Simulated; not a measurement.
# Li2Cl3Pr, PBE: a self-consistent calculation at fixed positions

Program: an electronic-structure code (development build), plane waves with its own PAW datasets. The cell is a known structure type with other elements put in, then strained and with its atoms displaced. It was generated, and needn't be a real material.

## Input

Lengths are in Å, energies in eV and positions fractional. Keys for the starting density, mixing and convergence are left out.

```yaml
crystal:
  lattice:
    - [-0.163688, 5.291986, -0.028672]
    - [5.880343, -2.821953, 0.002884]
    - [0.00836, 0.0225, -4.166186]
  atoms:
    - { symbol: Li, position: [0.644243, 0.318709, 0.487214] }
    - { symbol: Li, position: [0.335994, 0.662763, 0.518246] }
    - { symbol: Cl, position: [0.487736, 0.998665, 0.034724] }
    - { symbol: Cl, position: [0.890248, 0.736438, 0.492147] }
    - { symbol: Cl, position: [0.165184, 0.277504, 0.505349] }
    - { symbol: Pr, position: [0.025987, 0.00571, 0.017435] }
kpoints:
  mp_grid: { grid: [4, 3, 4], shift: [0.0, 0.5, 0.5] }
magnetization:
  spin_polarized: false
scf:
  occupations: { method: fermi_dirac }
  lower_state_search: "off"
hamiltonian:
  pseudopotentials: { kind: paw }
  xc: pbe
basis:
  ecutwfc: 420
```

## Result

- Free energy: -10588.7524 eV per cell, -1764.7921 eV per atom (its zero depends on the PAW datasets)
- Energy extrapolated to zero smearing: -10588.4880 eV per cell
- Valence electrons: 40
- k-points at the start of the run: 24
- Spin: not polarised

Electrons near each atom are the smooth valence density's integral over a sphere (radii in Å: Li 1.40, Cl 1.28, Pr 1.40). The spheres may overlap, only waves up to 11 Å⁻¹ are summed, and the values aren't ionic charges.

| Atom | Electrons |
|---|---|
| Li 1 | 2.59 |
| Li 2 | 2.63 |
| Cl 3 | 6.35 |
| Cl 4 | 6.38 |
| Cl 5 | 6.40 |
| Pr 6 | 10.79 |

Long-wave Fourier components of the smooth valence density, as its integral over the cell times exp(-iG·r), in electrons:

| h k l | d, Å | Re | Im |
|---|---|---|---|
| 0 1 0 | 5.790 | 12.0 | -0.38 |
| 1 -1 0 | 4.923 | 8.89 | -2.53 |
| 1 0 0 | 4.700 | 7.76 | -3.24 |
| 0 0 1 | 4.166 | -0.97 | -1.99 |
| 0 1 1 | 3.389 | 13.4 | -1.83 |
| 0 1 -1 | 3.374 | 13.4 | 1.53 |
| 1 -2 0 | 3.212 | -0.16 | -0.47 |
| 1 -1 1 | 3.193 | -1.71 | -0.27 |
| 1 -1 -1 | 3.167 | -0.27 | -0.49 |
| 1 0 1 | 3.136 | -0.06 | -0.23 |
| 1 0 -1 | 3.100 | -0.73 | -0.34 |
| 1 1 0 | 3.030 | -0.10 | 0.29 |
| 0 2 0 | 2.895 | 0.43 | 0.00 |
| 2 -1 0 | 2.642 | 16.1 | -2.40 |

This state isn't known to be the ground state.
